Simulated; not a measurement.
# Rb4Ge2Pd4, r2SCAN: a self-consistent calculation at fixed positions

Program: an electronic-structure code (development build), plane waves with its own PAW datasets. The cell is a known structure type with other elements put in, at an estimated volume. It was generated, and needn't be a real material.

## Input

Lengths are in Å, energies in eV and positions fractional. Keys for the starting density, mixing and convergence are left out.

```yaml
crystal:
  lattice:
    - [8.312968, 0.0, 0.0]
    - [0.0, 8.312968, 0.0]
    - [0.0, 0.0, 3.905248]
  atoms:
    - { symbol: Rb, position: [0.1727, 0.6727, 0.5] }
    - { symbol: Rb, position: [0.3273, 0.1727, 0.5] }
    - { symbol: Rb, position: [0.8273, 0.3273, 0.5] }
    - { symbol: Rb, position: [0.6727, 0.8273, 0.5] }
    - { symbol: Ge, position: [0.0, 0.0, 0.0] }
    - { symbol: Ge, position: [0.5, 0.5, 0.0] }
    - { symbol: Pd, position: [0.3749, 0.8749, 0.0] }
    - { symbol: Pd, position: [0.1251, 0.3749, 0.0] }
    - { symbol: Pd, position: [0.6251, 0.1251, 0.0] }
    - { symbol: Pd, position: [0.8749, 0.6251, 0.0] }
kpoints:
  mp_grid: { grid: [2, 2, 5], shift: [0.0, 0.0, 0.5] }
magnetization:
  spin_polarized: false
scf:
  occupations: { method: fermi_dirac }
  lower_state_search: "off"
hamiltonian:
  pseudopotentials: { kind: paw }
  xc: r2scan
basis:
  ecutwfc: 500
```

## Result

- Free energy: -49655.7938 eV per cell, -4965.5794 eV per atom (its zero depends on the PAW datasets)
- Energy extrapolated to zero smearing: -49655.6661 eV per cell
- Valence electrons: 136
- k-points at the start of the run: 9
- Spin: not polarised

Electrons near each atom are the smooth valence density's integral over a sphere (radii in Å: Rb 1.40, Ge 1.40, Pd 1.40). The spheres may overlap, only waves up to 11 Å⁻¹ are summed, and the values aren't ionic charges.

| Atom | Electrons |
|---|---|
| Rb 1 | 7.55 |
| Rb 2 | 7.55 |
| Rb 3 | 7.55 |
| Rb 4 | 7.55 |
| Ge 5 | 12.44 |
| Ge 6 | 12.44 |
| Pd 7 | 17.16 |
| Pd 8 | 17.16 |
| Pd 9 | 17.16 |
| Pd 10 | 17.16 |

Long-wave Fourier components of the smooth valence density, as its integral over the cell times exp(-iG·r), in electrons:

| h k l | d, Å | Re | Im |
|---|---|---|---|
| 1 1 0 | 5.878 | -13.2 | 0.00 |
| 1 -1 0 | 5.878 | -13.2 | 0.00 |
| 0 2 0 | 4.157 | 9.46 | 0.00 |
| 2 0 0 | 4.157 | 9.46 | 0.00 |
| 0 0 1 | 3.905 | 55.5 | 0.00 |
| 1 2 0 | 3.718 | 23.0 | 0.00 |
| 1 -2 0 | 3.718 | -23.0 | 0.00 |
| 2 1 0 | 3.718 | -23.0 | 0.00 |
| 2 -1 0 | 3.718 | 23.0 | 0.00 |
| 1 1 1 | 3.253 | -0.80 | 0.00 |
| 1 1 -1 | 3.253 | -0.80 | 0.00 |
| 1 -1 1 | 3.253 | -0.80 | 0.00 |
| 1 -1 -1 | 3.253 | -0.80 | 0.00 |
| 2 2 0 | 2.939 | 24.1 | 0.00 |

This state isn't known to be the ground state.
